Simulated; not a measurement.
# Au2Sn2, HSE06: a self-consistent calculation at fixed positions

Program: an electronic-structure code (development build), plane waves with its own PAW datasets. The cell is strained, with displaced atoms. It was generated, and needn't be a real material.

## Input

Lengths are in Å, energies in eV and positions fractional. Keys for the starting density, mixing and convergence are left out.

```yaml
crystal:
  lattice:
    - [4.28527, 0.019489, -0.034538]
    - [-2.125757, 3.771024, -0.03665]
    - [-0.044125, -0.079543, 5.488335]
  atoms:
    - { symbol: Au, position: [0.010336, 0.97944, 0.995502] }
    - { symbol: Au, position: [0.988333, 0.937499, 0.548391] }
    - { symbol: Sn, position: [0.316222, 0.679633, 0.246593] }
    - { symbol: Sn, position: [0.679471, 0.320534, 0.726524] }
kpoints:
  mp_grid: { grid: [3, 3, 2], shift: [0, 0, 0] }
magnetization:
  spin_polarized: false
scf:
  occupations: { method: fermi_dirac, width: 0.0977 }
hamiltonian:
  pseudopotentials: { kind: paw }
  xc: hse06
basis:
  ecutwfc: 420
```

## Result

The hybrid ran on the mesh above. Its free energy and density were then corrected to a 5×5×4 mesh, by adding the change that a PBE run showed between the two meshes.

- Free energy: -38360.8948 eV per cell, -9590.2237 eV per atom (its zero depends on the PAW datasets)
- Valence electrons: 66
- k-points at the start of the run: 10
- Spin: not polarised

Electrons near each atom are the smooth valence density's integral over a sphere (radii in Å: Au 1.40, Sn 1.40). The spheres may overlap, only waves up to 11 Å⁻¹ are summed, and the values aren't ionic charges.

| Atom | Electrons |
|---|---|
| Au 1 | 18.08 |
| Au 2 | 18.17 |
| Sn 3 | 12.19 |
| Sn 4 | 12.30 |

Long-wave Fourier components of the smooth valence density, as its integral over the cell times exp(-iG·r), in electrons:

| h k l | d, Å | Re | Im |
|---|---|---|---|
| 0 0 1 | 5.486 | -0.69 | 5.21 |
| 0 1 0 | 3.780 | 18.3 | 7.11 |
| 1 0 0 | 3.741 | 19.5 | 0.00 |
| 1 -1 0 | 3.714 | 14.3 | -7.14 |
| 0 1 -1 | 3.155 | -11.9 | -5.39 |
| 1 0 -1 | 3.132 | 16.5 | -6.74 |
| 1 -1 1 | 3.076 | 15.3 | 6.30 |
| 1 -1 -1 | 3.075 | -12.2 | -1.59 |
| 0 1 1 | 3.072 | 15.2 | 2.11 |
| 1 0 1 | 3.051 | -14.1 | 0.85 |
| 0 0 2 | 2.743 | 4.96 | -8.10 |
| 0 1 -2 | 2.251 | 19.4 | 6.64 |
| 1 0 -2 | 2.242 | 18.4 | 3.70 |
| 1 -1 2 | 2.207 | 19.3 | -6.53 |

This state isn't known to be the ground state.
